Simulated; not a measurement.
# ErO6SbLi2, PBE: a self-consistent calculation at fixed positions

Program: an electronic-structure code (development build), plane waves with its own PAW datasets. The cell is a known structure type with other elements put in, then strained and with its atoms displaced. It was generated, and needn't be a real material.

## Input

Lengths are in Å, energies in eV and positions fractional. Keys for the starting density, mixing and convergence are left out.

```yaml
crystal:
  lattice:
    - [-0.268405, 3.841805, 3.766385]
    - [3.677284, -0.138988, 3.636967]
    - [3.716319, 3.751422, -0.178023]
  atoms:
    - { symbol: Er, position: [0.500652, 0.483202, 0.505053] }
    - { symbol: O, position: [0.763146, 0.237082, 0.241771] }
    - { symbol: O, position: [0.236464, 0.758085, 0.239272] }
    - { symbol: O, position: [0.230666, 0.766961, 0.773729] }
    - { symbol: O, position: [0.758248, 0.234349, 0.767205] }
    - { symbol: O, position: [0.238941, 0.221135, 0.772576] }
    - { symbol: O, position: [0.754385, 0.769508, 0.223243] }
    - { symbol: Sb, position: [0.007213, 0.997518, 0.993683] }
    - { symbol: Li, position: [0.248368, 0.263829, 0.258872] }
    - { symbol: Li, position: [0.747656, 0.75255, 0.750556] }
kpoints:
  mp_grid: { grid: [4, 4, 4], shift: [0.5, 0.0, 0.0] }
magnetization:
  spin_polarized: false
scf:
  occupations: { method: fermi_dirac }
  lower_state_search: "off"
hamiltonian:
  pseudopotentials: { kind: paw }
  xc: pbe
basis:
  ecutwfc: 420
```

## Result

- Free energy: -22381.2985 eV per cell, -2238.1298 eV per atom (its zero depends on the PAW datasets)
- Energy extrapolated to zero smearing: -22381.0294 eV per cell
- Valence electrons: 79
- k-points at the start of the run: 32
- Spin: not polarised

Electrons near each atom are the smooth valence density's integral over a sphere (radii in Å: Er 1.40, O 0.95, Sb 1.40, Li 1.40). The spheres may overlap, only waves up to 11 Å⁻¹ are summed, and the values aren't ionic charges.

| Atom | Electrons |
|---|---|
| Er 1 | 20.99 |
| O 2 | 5.81 |
| O 3 | 5.80 |
| O 4 | 5.89 |
| O 5 | 5.81 |
| O 6 | 5.94 |
| O 7 | 5.80 |
| Sb 8 | 16.04 |
| Li 9 | 2.35 |
| Li 10 | 2.35 |

Long-wave Fourier components of the smooth valence density, as its integral over the cell times exp(-iG·r), in electrons:

| h k l | d, Å | Re | Im |
|---|---|---|---|
| 1 0 0 | 4.607 | -4.17 | -0.42 |
| 0 0 1 | 4.468 | -2.91 | 0.98 |
| 0 1 0 | 4.401 | -3.11 | -1.58 |
| 1 1 1 | 4.194 | -3.79 | -1.09 |
| 1 0 1 | 3.861 | 33.2 | -0.49 |
| 0 1 1 | 3.816 | 33.1 | 3.22 |
| 1 1 0 | 3.781 | 32.9 | 1.51 |
| 1 0 -1 | 2.802 | 17.1 | -0.52 |
| 1 -1 0 | 2.800 | 16.9 | -2.08 |
| 0 1 -1 | 2.724 | 16.9 | 1.38 |
| 2 1 1 | 2.679 | 16.4 | -0.81 |
| 1 1 2 | 2.636 | 16.3 | 1.92 |
| 1 2 1 | 2.583 | 15.9 | 2.11 |
| 1 -1 -1 | 2.392 | -6.51 | 0.00 |

This state isn't known to be the ground state.
